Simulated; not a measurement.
# Cu2P2Dy4, a composed functional: a self-consistent calculation at fixed positions

Program: an electronic-structure code (development build), plane waves with its own PAW datasets. The cell is a known structure type with other elements put in, then strained and with its atoms displaced. It was generated, and needn't be a real material.

## Input

Lengths are in Å, energies in eV and positions fractional. Keys for the starting density, mixing and convergence are left out.

```yaml
crystal:
  lattice:
    - [4.662138, 3.754773, 0.00187]
    - [4.656405, -3.747653, 0.003464]
    - [-0.00326, 0.001211, -5.693841]
  atoms:
    - { symbol: Cu, position: [0.515892, 0.508204, 0.018715] }
    - { symbol: Cu, position: [0.525029, 0.49397, 0.490253] }
    - { symbol: P, position: [0.231314, 0.739742, 0.701441] }
    - { symbol: P, position: [0.751631, 0.227658, 0.274363] }
    - { symbol: Dy, position: [0.692959, 0.955656, 0.755441] }
    - { symbol: Dy, position: [0.303596, 0.028125, 0.216759] }
    - { symbol: Dy, position: [0.982514, 0.692409, 0.257835] }
    - { symbol: Dy, position: [0.026374, 0.340149, 0.749648] }
kpoints:
  mp_grid: { grid: [3, 3, 3], shift: [0.0, 0.0, 0.5] }
magnetization:
  spin_polarized: false
scf:
  occupations: { method: fermi_dirac }
hamiltonian:
  pseudopotentials: { kind: paw }
  xc: { exchange: r2scan, correlation: pbe }
basis:
  ecutwfc: 500
```

## Result

- Free energy: -57230.2277 eV per cell, -7153.7785 eV per atom (its zero depends on the PAW datasets)
- Energy extrapolated to zero smearing: -57229.5743 eV per cell
- Valence electrons: 128
- k-points at the start of the run: 14
- Spin: not polarised

Electrons near each atom are the smooth valence density's integral over a sphere (radii in Å: Cu 1.40, P 1.39, Dy 1.40). The spheres may overlap, only waves up to 11 Å⁻¹ are summed, and the values aren't ionic charges.

| Atom | Electrons |
|---|---|
| Cu 1 | 18.34 |
| Cu 2 | 18.57 |
| P 3 | 4.45 |
| P 4 | 4.50 |
| Dy 5 | 17.75 |
| Dy 6 | 17.76 |
| Dy 7 | 17.79 |
| Dy 8 | 17.80 |

Long-wave Fourier components of the smooth valence density, as its integral over the cell times exp(-iG·r), in electrons:

| h k l | d, Å | Re | Im |
|---|---|---|---|
| 1 0 0 | 5.848 | -12.1 | 3.47 |
| 0 1 0 | 5.840 | -16.8 | 3.61 |
| 0 0 1 | 5.694 | 1.45 | -2.91 |
| 1 1 0 | 4.659 | 4.78 | -2.23 |
| 1 0 -1 | 4.080 | 15.6 | -5.77 |
| 1 0 1 | 4.079 | -20.0 | -0.37 |
| 0 1 -1 | 4.079 | -10.5 | 0.45 |
| 0 1 1 | 4.074 | 18.3 | -0.62 |
| 1 -1 0 | 3.751 | 13.7 | -4.17 |
| 1 1 -1 | 3.608 | -1.91 | 4.11 |
| 1 1 1 | 3.604 | -3.56 | -11.0 |
| 1 -1 1 | 3.133 | -48.7 | -2.89 |
| 1 -1 -1 | 3.132 | 50.4 | 4.04 |
| 2 0 0 | 2.924 | 29.2 | -9.52 |

This state isn't known to be the ground state.
